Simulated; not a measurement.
# I2Sr2O2, a composed functional +U: a self-consistent calculation at fixed positions

Program: an electronic-structure code (development build), plane waves with its own PAW datasets. The cell is a known structure type with other elements put in, then strained and with its atoms displaced. It was generated, and needn't be a real material.

## Input

Lengths are in Å, energies in eV and positions fractional. Keys for the starting density, mixing and convergence are left out.

```yaml
crystal:
  lattice:
    - [4.387166, 0.096049, -0.019165]
    - [0.096049, 4.263766, 0.008271]
    - [-0.043977, 0.01898, 9.234956]
  atoms:
    - { symbol: I, position: [0.218585, 0.245388, 0.657047] }
    - { symbol: I, position: [0.776803, 0.717459, 0.357759] }
    - { symbol: Sr, position: [0.229073, 0.255566, 0.215701] }
    - { symbol: Sr, position: [0.775185, 0.75814, 0.762724] }
    - { symbol: O, position: [0.783153, 0.263947, 0.984441] }
    - { symbol: O, position: [0.238015, 0.748477, 0.025362] }
kpoints:
  mp_grid: { grid: [4, 4, 2], shift: [0.5, 0.5, 0.0] }
magnetization:
  spin_polarized: false
scf:
  occupations: { method: fermi_dirac }
  lower_state_search: "off"
hamiltonian:
  pseudopotentials: { kind: paw }
  xc: { exchange: r2scan, correlation: pbesol }
  hubbard:
    projectors: all-electron-ortho-atomic
    sites: [{ species: I, l: p, u_eff: 6.32 }, { species: O, l: p, u_eff: 5.0 }]
basis:
  ecutwfc: 500
```

## Result

- Free energy: -23336.5259 eV per cell, -3889.4210 eV per atom (its zero depends on the PAW datasets)
- Energy extrapolated to zero smearing: -23336.4987 eV per cell
- Valence electrons: 66
- k-points at the start of the run: 16
- Spin: not polarised

Electrons near each atom are the smooth valence density's integral over a sphere (radii in Å: I 1.40, Sr 1.40, O 0.95). The spheres may overlap, only waves up to 11 Å⁻¹ are summed, and the values aren't ionic charges.

| Atom | Electrons |
|---|---|
| I 1 | 15.31 |
| I 2 | 15.28 |
| Sr 3 | 7.91 |
| Sr 4 | 7.92 |
| O 5 | 5.35 |
| O 6 | 5.36 |

Eigenvalues of the Hubbard occupation matrices (for one spin):

- I 1 5p: 0.97 0.97 0.98
- I 2 5p: 0.97 0.97 0.98
- O 5 2p: 0.48 0.96 0.98
- O 6 2p: 0.49 0.96 0.98

Long-wave Fourier components of the smooth valence density, as its integral over the cell times exp(-iG·r), in electrons:

| h k l | d, Å | Re | Im |
|---|---|---|---|
| 0 0 1 | 9.235 | -4.42 | 0.66 |
| 0 0 2 | 4.617 | -10.2 | -1.61 |
| 1 0 0 | 4.384 | 8.22 | -0.10 |
| 0 1 0 | 4.261 | -2.66 | -0.28 |
| 1 0 -1 | 3.974 | -7.74 | -2.50 |
| 1 0 1 | 3.946 | 5.82 | -1.23 |
| 0 1 1 | 3.875 | 10.3 | 1.11 |
| 0 1 -1 | 3.862 | -8.54 | -4.33 |
| 1 0 -2 | 3.194 | 23.8 | 1.79 |
| 1 0 2 | 3.164 | -26.3 | 1.25 |
| 0 1 2 | 3.138 | -20.4 | -0.96 |
| 1 1 0 | 3.126 | -21.6 | -3.14 |
| 0 1 -2 | 3.124 | 20.0 | 3.75 |
| 0 0 3 | 3.078 | 23.9 | -4.34 |

This state isn't known to be the ground state.
